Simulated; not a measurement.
# PtO, r2SCAN: a self-consistent calculation at fixed positions

Program: an electronic-structure code (development build), plane waves with its own PAW datasets. The cell is a known structure type with other elements put in, at an estimated volume. It was generated, and needn't be a real material.

## Input

Lengths are in Å, energies in eV and positions fractional. Keys for the starting density, mixing and convergence are left out.

```yaml
crystal:
  lattice:
    - [0.0, 2.044396, 2.044396]
    - [2.044396, 0.0, 2.044396]
    - [2.044396, 2.044396, 0.0]
  atoms:
    - { symbol: Pt, position: [0.5, 0.5, 0.5] }
    - { symbol: O, position: [0.0, 0.0, 0.0] }
kpoints:
  mp_grid: { grid: [7, 7, 7], shift: [0.0, 0.0, 0.0] }
magnetization:
  spin_polarized: false
scf:
  occupations: { method: fermi_dirac }
  lower_state_search: "off"
hamiltonian:
  pseudopotentials: { kind: paw }
  xc: r2scan
basis:
  ecutwfc: 500
```

## Result

- Free energy: -13099.2732 eV per cell, -6549.6366 eV per atom (its zero depends on the PAW datasets)
- Energy extrapolated to zero smearing: -13099.2581 eV per cell
- Valence electrons: 24
- k-points at the start of the run: 20
- Spin: not polarised

Electrons near each atom are the smooth valence density's integral over a sphere (radii in Å: Pt 1.40, O 0.95). The spheres may overlap, only waves up to 11 Å⁻¹ are summed, and the values aren't ionic charges.

| Atom | Electrons |
|---|---|
| Pt 1 | 17.94 |
| O 2 | 5.99 |

Long-wave Fourier components of the smooth valence density, as the integral over the cell of the density times exp(-iG·r), in electrons:

| h k l | d, Å | Re | Im |
|---|---|---|---|
| 0 0 1 | 2.361 | -4.76 | 0.00 |
| 0 1 0 | 2.361 | -4.76 | 0.00 |
| 1 0 0 | 2.361 | -4.76 | 0.00 |
| 1 1 1 | 2.361 | -4.76 | 0.00 |
| 0 1 1 | 2.044 | 9.85 | 0.00 |
| 1 0 1 | 2.044 | 9.85 | 0.00 |
| 1 1 0 | 2.044 | 9.85 | 0.00 |
| 0 1 -1 | 1.446 | 4.72 | 0.00 |
| 1 0 -1 | 1.446 | 4.72 | 0.00 |
| 1 1 2 | 1.446 | 4.72 | 0.00 |
| 1 2 1 | 1.446 | 4.72 | 0.00 |
| 1 -1 0 | 1.446 | 4.72 | 0.00 |
| 2 1 1 | 1.446 | 4.72 | 0.00 |
| 0 1 2 | 1.233 | -0.51 | 0.00 |

This state isn't known to be the ground state.
